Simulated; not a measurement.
# O2Pa, r2SCAN: a self-consistent calculation at fixed positions

Program: an electronic-structure code (development build), plane waves with its own PAW datasets. The cell is a crystal's, with a point defect. It was generated, and needn't be a real material.

## Input

Lengths are in Å, energies in eV and positions fractional. Keys for the starting density, mixing and convergence are left out.

```yaml
crystal:
  lattice:
    - [-0.062778, 2.829116, 2.860565]
    - [2.888971, -0.028506, 2.826292]
    - [2.846355, 2.752229, 0.014109]
  atoms:
    - { symbol: O, position: [0.006685, 0.951993, 0.012218] }
    - { symbol: Pa, position: [0.249527, 0.312057, 0.209427] }
    - { symbol: O, position: [0.746503, 0.765522, 0.714569] }
kpoints:
  mp_grid: { grid: [5, 6, 6], shift: [0.0, 0.5, 0.5] }
magnetization:
  spin_polarized: false
scf:
  occupations: { method: fermi_dirac }
hamiltonian:
  pseudopotentials: { kind: paw }
  xc: r2scan
basis:
  ecutwfc: 500
```

## Result

- Free energy: -14797.3061 eV per cell, -4932.4354 eV per atom (its zero depends on the PAW datasets)
- Energy extrapolated to zero smearing: -14797.2427 eV per cell
- Valence electrons: 25
- k-points at the start of the run: 90
- Spin: not polarised

Electrons near each atom are the smooth valence density's integral over a sphere (radii in Å: O 0.95, Pa 1.40). The spheres may overlap, only waves up to 11 Å⁻¹ are summed, and the values aren't ionic charges.

| Atom | Electrons |
|---|---|
| O 1 | 5.74 |
| Pa 2 | 9.52 |
| O 3 | 5.53 |

Long-wave Fourier components of the smooth valence density, as the integral over the cell of the density times exp(-iG·r), in electrons:

| h k l | d, Å | Re | Im |
|---|---|---|---|
| 1 0 0 | 3.353 | 4.73 | -0.94 |
| 0 1 0 | 3.299 | 2.95 | 1.23 |
| 1 1 1 | 3.257 | 6.10 | 1.44 |
| 0 0 1 | 3.234 | 5.03 | -0.83 |
| 0 1 1 | 2.897 | -4.43 | 1.05 |
| 1 1 0 | 2.836 | -4.03 | 3.04 |
| 1 0 1 | 2.803 | -3.89 | -2.61 |
| 1 -1 0 | 2.053 | 7.75 | 0.00 |
| 1 0 -1 | 2.033 | 7.88 | -0.96 |
| 1 2 1 | 2.020 | 7.25 | 0.73 |
| 2 1 1 | 2.011 | 7.72 | 0.71 |
| 1 1 2 | 1.979 | 7.35 | 1.59 |
| 0 1 -1 | 1.977 | 6.84 | -0.77 |
| 1 -1 -1 | 1.763 | 2.02 | -2.10 |

This state isn't known to be the ground state.
